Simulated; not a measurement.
# Si2S, a composed functional: a self-consistent calculation at fixed positions

Program: an electronic-structure code (development build), plane waves with its own PAW datasets. The cell is a known structure type with other elements put in, then strained and with its atoms displaced. It was generated, and needn't be a real material.

## Input

Lengths are in Å, energies in eV and positions fractional. Keys for the starting density, mixing and convergence are left out.

```yaml
crystal:
  lattice:
    - [-0.106391, 3.299034, -0.079883]
    - [3.415972, -0.106391, -0.04823]
    - [1.714293, 1.694876, -4.366944]
  atoms:
    - { symbol: Si, position: [0.335603, 0.33591, 0.335867] }
    - { symbol: Si, position: [0.671341, 0.668687, 0.665607] }
    - { symbol: S, position: [0.001849, 0.977223, 0.998345] }
kpoints:
  mp_grid: { grid: [4, 4, 3], shift: [0, 0, 0] }
magnetization:
  spin_polarized: false
scf:
  occupations: { method: fermi_dirac }
hamiltonian:
  pseudopotentials: { kind: paw }
  xc:
    exchange: hjs_pbesol
    correlation: pbesol
    exx: { coeff: 0.151, omega: 0.203 }
basis:
  ecutwfc: 420
```

## Result

The hybrid ran on the mesh above. Its free energy and density were then corrected to a 6×6×4 mesh, by adding the change that a PBEsol run showed between the two meshes.

- Free energy: -2135.4320 eV per cell, -711.8107 eV per atom (its zero depends on the PAW datasets)
- Valence electrons: 14
- k-points at the start of the run: 26
- Spin: not polarised

Electrons near each atom are the smooth valence density's integral over a sphere (radii in Å: Si 1.40, S 1.32). The spheres may overlap, only waves up to 11 Å⁻¹ are summed, and the values aren't ionic charges.

| Atom | Electrons |
|---|---|
| Si 1 | 3.04 |
| Si 2 | 3.03 |
| S 3 | 5.28 |

Long-wave Fourier components of the smooth valence density, as its integral over the cell times exp(-iG·r), in electrons:

| h k l | d, Å | Re | Im |
|---|---|---|---|
| 0 0 1 | 4.298 | 1.83 | 0.05 |
| 0 1 1 | 3.203 | 1.70 | 0.46 |
| 0 1 0 | 3.137 | 1.66 | 0.41 |
| 1 0 1 | 3.125 | 1.68 | 0.03 |
| 1 0 0 | 3.025 | 1.66 | -0.01 |
| 1 -1 0 | 2.448 | 2.44 | -0.26 |
| 1 1 1 | 2.295 | 1.82 | 0.18 |
| 0 1 2 | 2.227 | 1.62 | 0.21 |
| 1 0 2 | 2.215 | 1.60 | 0.00 |
| 0 1 -1 | 2.162 | 1.36 | 0.16 |
| 0 0 2 | 2.149 | 1.08 | 0.02 |
| 1 -1 1 | 2.140 | 0.91 | -0.15 |
| 1 -1 -1 | 2.114 | 0.87 | -0.16 |
| 1 0 -1 | 2.111 | 1.17 | -0.02 |

This state isn't known to be the ground state.
